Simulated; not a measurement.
# TbBPt3, PBE: a self-consistent calculation at fixed positions

Program: an electronic-structure code (development build), plane waves with its own PAW datasets. The cell is a known structure type with other elements put in, then strained and with its atoms displaced. It was generated, and needn't be a real material.

## Input

Lengths are in Å, energies in eV and positions fractional. Keys for the starting density, mixing and convergence are left out.

```yaml
crystal:
  lattice:
    - [4.297491, 0.058319, -0.050564]
    - [0.058319, 4.217345, 0.013328]
    - [-0.050564, 0.013328, 4.289385]
  atoms:
    - { symbol: Tb, position: [0.001056, 0.027492, 0.976939] }
    - { symbol: B, position: [0.494414, 0.507136, 0.511998] }
    - { symbol: Pt, position: [0.994094, 0.504341, 0.483073] }
    - { symbol: Pt, position: [0.489666, 0.043922, 0.489716] }
    - { symbol: Pt, position: [0.465403, 0.495756, 0.950188] }
kpoints:
  mp_grid: { grid: [4, 4, 4], shift: [0.0, 0.5, 0.5] }
magnetization:
  spin_polarized: false
scf:
  occupations: { method: fermi_dirac }
  lower_state_search: "off"
hamiltonian:
  pseudopotentials: { kind: paw }
  xc: pbe
basis:
  ecutwfc: 420
```

## Result

- Free energy: -47666.1886 eV per cell, -9533.2377 eV per atom (its zero depends on the PAW datasets)
- Energy extrapolated to zero smearing: -47665.7373 eV per cell
- Valence electrons: 76
- k-points at the start of the run: 32
- Spin: not polarised

Electrons near each atom are the smooth valence density's integral over a sphere (radii in Å: Tb 1.40, B 1.15, Pt 1.40). The spheres may overlap, only waves up to 11 Å⁻¹ are summed, and the values aren't ionic charges.

| Atom | Electrons |
|---|---|
| Tb 1 | 16.99 |
| B 2 | 3.72 |
| Pt 3 | 17.18 |
| Pt 4 | 17.26 |
| Pt 5 | 17.30 |

Long-wave Fourier components of the smooth valence density, as its integral over the cell times exp(-iG·r), in electrons:

| h k l | d, Å | Re | Im |
|---|---|---|---|
| 1 0 0 | 4.295 | -1.05 | -3.56 |
| 0 0 1 | 4.288 | -2.12 | 4.19 |
| 0 1 0 | 4.216 | -2.10 | -6.16 |
| 1 0 -1 | 3.071 | 2.06 | 0.22 |
| 1 1 0 | 3.051 | 1.86 | 2.76 |
| 0 1 1 | 3.017 | 2.94 | -1.01 |
| 1 0 1 | 2.999 | 3.51 | -4.17 |
| 0 1 -1 | 2.996 | 2.50 | 1.72 |
| 1 -1 0 | 2.968 | 2.38 | -0.27 |
| 1 1 -1 | 2.500 | 34.7 | -7.21 |
| 1 1 1 | 2.472 | 33.7 | 4.14 |
| 1 -1 -1 | 2.465 | 34.7 | 1.00 |
| 1 -1 1 | 2.417 | 31.9 | 12.0 |
| 2 0 0 | 2.148 | 29.8 | 4.40 |

This state isn't known to be the ground state.
